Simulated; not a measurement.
# Sn2LaNi2, PBE with spin-orbit coupling: a self-consistent calculation at fixed positions

Program: an electronic-structure code (development build), plane waves with its own PAW datasets. The cell is strained, with displaced atoms. It was generated, and needn't be a real material.

## Input

Lengths are in Å, energies in eV and positions fractional. Keys for the starting density, mixing and convergence are left out.

```yaml
crystal:
  lattice:
    - [0.009855, 4.403697, 0.001888]
    - [4.453293, 0.009855, 0.009448]
    - [2.220783, 2.204619, -5.061811]
  atoms:
    - { symbol: Sn, position: [0.353355, 0.380802, 0.262578] }
    - { symbol: Sn, position: [0.624139, 0.632113, 0.748465] }
    - { symbol: La, position: [0.000386, 0.033449, 0.998753] }
    - { symbol: Ni, position: [0.782521, 0.284705, 0.443475] }
    - { symbol: Ni, position: [0.267379, 0.782035, 0.485387] }
kpoints:
  mp_grid: { grid: [5, 5, 4], shift: [0.5, 0.5, 0.0] }
magnetization:
  noncollinear: true
  spin_orbit: true
scf:
  occupations: { method: fermi_dirac }
hamiltonian:
  pseudopotentials: { kind: paw_fr }
  xc: pbe
basis:
  ecutwfc: 420
```

## Result

- Free energy: -29990.1064 eV per cell, -5998.0213 eV per atom (its zero depends on the PAW datasets)
- Energy extrapolated to zero smearing: -29990.0437 eV per cell
- Valence electrons: 75
- k-points at the start of the run: 51
- Spin: spinor wavefunctions, with every site's spin moment under 0.01 μB

Electrons near each atom are the smooth valence density's integral over a sphere (radii in Å: Sn 1.40, La 1.40, Ni 1.38). The spheres may overlap, only waves up to 11 Å⁻¹ are summed, and the values aren't ionic charges.

| Atom | Electrons |
|---|---|
| Sn 1 | 12.72 |
| Sn 2 | 12.52 |
| La 3 | 8.23 |
| Ni 4 | 17.79 |
| Ni 5 | 17.73 |

Long-wave Fourier components of the smooth valence density, as its integral over the cell times exp(-iG·r), in electrons:

| h k l | d, Å | Re | Im |
|---|---|---|---|
| 0 0 1 | 5.067 | -24.9 | -7.05 |
| 0 1 0 | 4.083 | -8.63 | -0.64 |
| 0 1 1 | 4.071 | -11.6 | -0.25 |
| 1 0 0 | 4.040 | -5.83 | -1.18 |
| 1 0 1 | 4.038 | -5.99 | -0.33 |
| 1 1 1 | 3.138 | -6.42 | 3.04 |
| 1 -1 0 | 3.124 | -6.90 | 1.29 |
| 0 1 -1 | 2.697 | 17.4 | -2.29 |
| 0 1 2 | 2.686 | 20.7 | -0.32 |
| 1 0 -1 | 2.682 | 10.3 | 2.90 |
| 1 0 2 | 2.679 | 8.52 | -1.52 |
| 1 1 0 | 2.672 | 26.0 | -9.90 |
| 1 1 2 | 2.664 | 27.8 | 1.40 |
| 1 -1 1 | 2.662 | 27.8 | 7.64 |

This state isn't known to be the ground state.
